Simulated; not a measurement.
# Co2Pd4F10, PBE: a self-consistent calculation at fixed positions

Program: an electronic-structure code (development build), plane waves with its own PAW datasets. The cell is a known structure type with other elements put in, at an estimated volume. It was generated, and needn't be a real material.

## Input

Lengths are in Å, energies in eV and positions fractional. Keys for the starting density, mixing and convergence are left out.

```yaml
crystal:
  lattice:
    - [-2.864438, 3.475116, 4.742939]
    - [5.728875, 0.0, 0.0]
    - [2.864438, 3.475116, -4.742939]
  atoms:
    - { symbol: Co, position: [0.638, 0.388, 0.862] }
    - { symbol: Co, position: [0.362, 0.612, 0.138] }
    - { symbol: Pd, position: [0.0, 0.0, 0.0] }
    - { symbol: Pd, position: [0.5, 0.0, 0.5] }
    - { symbol: Pd, position: [0.0, 0.0, 0.5] }
    - { symbol: Pd, position: [0.0, 0.5, 0.5] }
    - { symbol: F, position: [0.333, 0.083, 0.167] }
    - { symbol: F, position: [0.667, 0.917, 0.833] }
    - { symbol: F, position: [0.046, 0.369, 0.808] }
    - { symbol: F, position: [0.692, 0.869, 0.454] }
    - { symbol: F, position: [0.954, 0.131, 0.192] }
    - { symbol: F, position: [0.308, 0.631, 0.546] }
    - { symbol: F, position: [0.954, 0.631, 0.192] }
    - { symbol: F, position: [0.308, 0.131, 0.546] }
    - { symbol: F, position: [0.046, 0.869, 0.808] }
    - { symbol: F, position: [0.692, 0.369, 0.454] }
kpoints:
  mp_grid: { grid: [3, 4, 3], shift: [0.0, 0.5, 0.0] }
magnetization:
  spin_polarized: false
scf:
  occupations: { method: fermi_dirac, width: 0.0509 }
  lower_state_search: "off"
hamiltonian:
  pseudopotentials: { kind: paw }
  xc: pbe
basis:
  ecutwfc: 420
```

## Result

- Free energy: -46196.7517 eV per cell, -2887.2970 eV per atom (its zero depends on the PAW datasets)
- Energy extrapolated to zero smearing: -46196.5708 eV per cell
- Valence electrons: 176
- k-points at the start of the run: 12
- Spin: not polarised

Electrons near each atom are the smooth valence density's integral over a sphere (radii in Å: Co 1.39, Pd 1.40, F 0.96). The spheres may overlap, only waves up to 11 Å⁻¹ are summed, and the values aren't ionic charges.

| Atom | Electrons |
|---|---|
| Co 1 | 15.78 |
| Co 2 | 15.78 |
| Pd 3 | 18.60 |
| Pd 4 | 18.60 |
| Pd 5 | 19.55 |
| Pd 6 | 19.54 |
| F 7 | 6.81 |
| F 8 | 6.81 |
| F 9 | 6.92 |
| F 10 | 6.92 |
| F 11 | 6.92 |
| F 12 | 6.92 |
| F 13 | 6.92 |
| F 14 | 6.92 |
| F 15 | 6.92 |
| F 16 | 6.92 |

Long-wave Fourier components of the smooth valence density, as its integral over the cell times exp(-iG·r), in electrons:

| h k l | d, Å | Re | Im |
|---|---|---|---|
| 0 0 1 | 5.606 | -20.4 | 0.00 |
| 1 0 0 | 5.606 | 20.4 | 0.00 |
| 0 1 0 | 4.904 | 18.2 | 0.00 |
| 1 -1 -1 | 4.904 | 18.2 | 0.00 |
| 1 0 -1 | 4.743 | 14.8 | 0.00 |
| 1 0 1 | 3.475 | -10.6 | 0.00 |
| 0 1 -1 | 3.234 | -15.9 | 0.00 |
| 1 1 0 | 3.234 | 15.9 | 0.00 |
| 1 -1 -2 | 3.234 | -15.9 | 0.00 |
| 2 -1 -1 | 3.234 | 15.9 | 0.00 |
| 1 0 -2 | 2.878 | 39.7 | 0.00 |
| 2 0 -1 | 2.878 | -39.7 | 0.00 |
| 1 -2 -1 | 2.864 | -6.58 | 0.00 |
| 0 1 2 | 2.835 | 31.7 | 0.00 |

This state isn't known to be the ground state.
